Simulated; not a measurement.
# Sn3Rh3Eu3, revPBE: a self-consistent calculation at fixed positions

Program: an electronic-structure code (development build), plane waves with its own PAW datasets. The cell is a known structure type with other elements put in, then strained and with its atoms displaced. It was generated, and needn't be a real material.

## Input

Lengths are in Å, energies in eV and positions fractional. Keys for the starting density, mixing and convergence are left out.

```yaml
crystal:
  lattice:
    - [3.943593, 6.947462, -0.058787]
    - [-4.00219, 6.981294, -0.269815]
    - [0.103316, -0.092883, 3.63274]
  atoms:
    - { symbol: Sn, position: [0.737005, 0.26807, 0.496011] }
    - { symbol: Sn, position: [0.270401, 0.005298, 0.50309] }
    - { symbol: Sn, position: [0.006542, 0.734562, 0.499218] }
    - { symbol: Rh, position: [0.341553, 0.340614, 0.513466] }
    - { symbol: Rh, position: [0.673694, 0.670109, 0.502056] }
    - { symbol: Eu, position: [0.411562, 0.603807, 0.987251] }
    - { symbol: Eu, position: [0.593403, 0.004196, 0.010324] }
    - { symbol: Eu, position: [0.016043, 0.40371, 0.002825] }
    - { symbol: Rh, position: [0.003214, 0.984824, 0.019639] }
kpoints:
  mp_grid: { grid: [3, 3, 5], shift: [0.5, 0.0, 0.0] }
magnetization:
  spin_polarized: false
scf:
  occupations: { method: fermi_dirac, width: 0.0195 }
  lower_state_search: "off"
hamiltonian:
  pseudopotentials: { kind: paw }
  xc: revpbe
basis:
  ecutwfc: 420
```

## Result

- Free energy: -63623.5100 eV per cell, -7069.2789 eV per atom (its zero depends on the PAW datasets)
- Energy extrapolated to zero smearing: -63623.4673 eV per cell
- Valence electrons: 144
- k-points at the start of the run: 23
- Spin: not polarised

Electrons near each atom are the smooth valence density's integral over a sphere (radii in Å: Sn 1.40, Rh 1.40, Eu 1.40). The spheres may overlap, only waves up to 11 Å⁻¹ are summed, and the values aren't ionic charges.

| Atom | Electrons |
|---|---|
| Sn 1 | 12.29 |
| Sn 2 | 12.30 |
| Sn 3 | 12.35 |
| Rh 4 | 16.20 |
| Rh 5 | 16.17 |
| Eu 6 | 14.82 |
| Eu 7 | 14.82 |
| Eu 8 | 14.80 |
| Rh 9 | 16.26 |

Long-wave Fourier components of the smooth valence density, as its integral over the cell times exp(-iG·r), in electrons:

| h k l | d, Å | Re | Im |
|---|---|---|---|
| 1 1 0 | 6.958 | -0.31 | 2.09 |
| 0 1 0 | 6.913 | 0.16 | 1.81 |
| 1 0 0 | 6.875 | -0.58 | -1.12 |
| 1 2 0 | 4.016 | 12.5 | 3.83 |
| 2 1 0 | 3.994 | 11.3 | -0.78 |
| 1 -1 0 | 3.968 | 11.9 | 1.45 |
| 0 0 1 | 3.626 | -7.21 | -0.45 |
| 2 2 0 | 3.479 | 10.8 | 2.08 |
| 0 2 0 | 3.457 | 9.00 | 1.87 |
| 2 0 0 | 3.438 | 11.0 | -1.71 |
| 0 1 -1 | 3.310 | 9.88 | 4.09 |
| 1 1 -1 | 3.281 | 8.57 | 0.73 |
| 1 0 1 | 3.238 | 10.8 | -3.65 |
| 1 0 -1 | 3.177 | 7.05 | 1.14 |

This state isn't known to be the ground state.
